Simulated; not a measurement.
# Mo6Ir2, r2SCAN: a self-consistent calculation at fixed positions

Program: an electronic-structure code (development build), plane waves with its own PAW datasets. The cell is a known structure type with other elements put in, then strained and with its atoms displaced. It was generated, and needn't be a real material.

## Input

Lengths are in Å, energies in eV and positions fractional. Keys for the starting density, mixing and convergence are left out.

```yaml
crystal:
  lattice:
    - [4.8185, 0.024047, 0.030693]
    - [0.024047, 4.887891, -0.002955]
    - [0.030693, -0.002955, 4.902523]
  atoms:
    - { symbol: Mo, position: [0.254778, 0.008326, 0.503302] }
    - { symbol: Mo, position: [0.505749, 0.756317, 0.006739] }
    - { symbol: Mo, position: [0.763551, 0.991868, 0.505937] }
    - { symbol: Mo, position: [0.491557, 0.250239, 0.018181] }
    - { symbol: Mo, position: [0.96848, 0.507783, 0.750255] }
    - { symbol: Mo, position: [0.999385, 0.489581, 0.235197] }
    - { symbol: Ir, position: [0.003703, 0.00859, 0.011463] }
    - { symbol: Ir, position: [0.481595, 0.506555, 0.481694] }
kpoints:
  mp_grid: { grid: [4, 4, 4], shift: [0.5, 0.0, 0.5] }
magnetization:
  spin_polarized: false
scf:
  occupations: { method: fermi_dirac }
  lower_state_search: "off"
hamiltonian:
  pseudopotentials: { kind: paw }
  xc: r2scan
basis:
  ecutwfc: 500
```

## Result

- Free energy: -53703.1388 eV per cell, -6712.8924 eV per atom (its zero depends on the PAW datasets)
- Energy extrapolated to zero smearing: -53703.0179 eV per cell
- Valence electrons: 118
- k-points at the start of the run: 32
- Spin: not polarised

Electrons near each atom are the smooth valence density's integral over a sphere (radii in Å: Mo 1.40, Ir 1.40). The spheres may overlap, only waves up to 11 Å⁻¹ are summed, and the values aren't ionic charges.

| Atom | Electrons |
|---|---|
| Mo 1 | 13.12 |
| Mo 2 | 13.10 |
| Mo 3 | 13.11 |
| Mo 4 | 13.12 |
| Mo 5 | 13.05 |
| Mo 6 | 13.15 |
| Ir 7 | 16.46 |
| Ir 8 | 16.42 |

Long-wave Fourier components of the smooth valence density, as its integral over the cell times exp(-iG·r), in electrons:

| h k l | d, Å | Re | Im |
|---|---|---|---|
| 0 0 1 | 4.902 | 1.02 | -3.60 |
| 0 1 0 | 4.888 | 0.42 | -0.38 |
| 1 0 0 | 4.818 | 0.50 | 0.09 |
| 0 1 -1 | 3.463 | 5.92 | -2.01 |
| 0 1 1 | 3.459 | 2.62 | -0.14 |
| 1 0 1 | 3.458 | 3.05 | 2.68 |
| 1 1 0 | 3.448 | 3.36 | -1.92 |
| 1 0 -1 | 3.415 | 7.14 | -0.83 |
| 1 -1 0 | 3.414 | 6.81 | 0.42 |
| 1 1 1 | 2.831 | -0.26 | -3.19 |
| 1 -1 1 | 2.815 | 0.42 | -2.58 |
| 1 1 -1 | 2.810 | -2.25 | 0.12 |
| 1 -1 -1 | 2.789 | -3.08 | 0.55 |
| 0 0 2 | 2.451 | 27.5 | -3.01 |

This state isn't known to be the ground state.
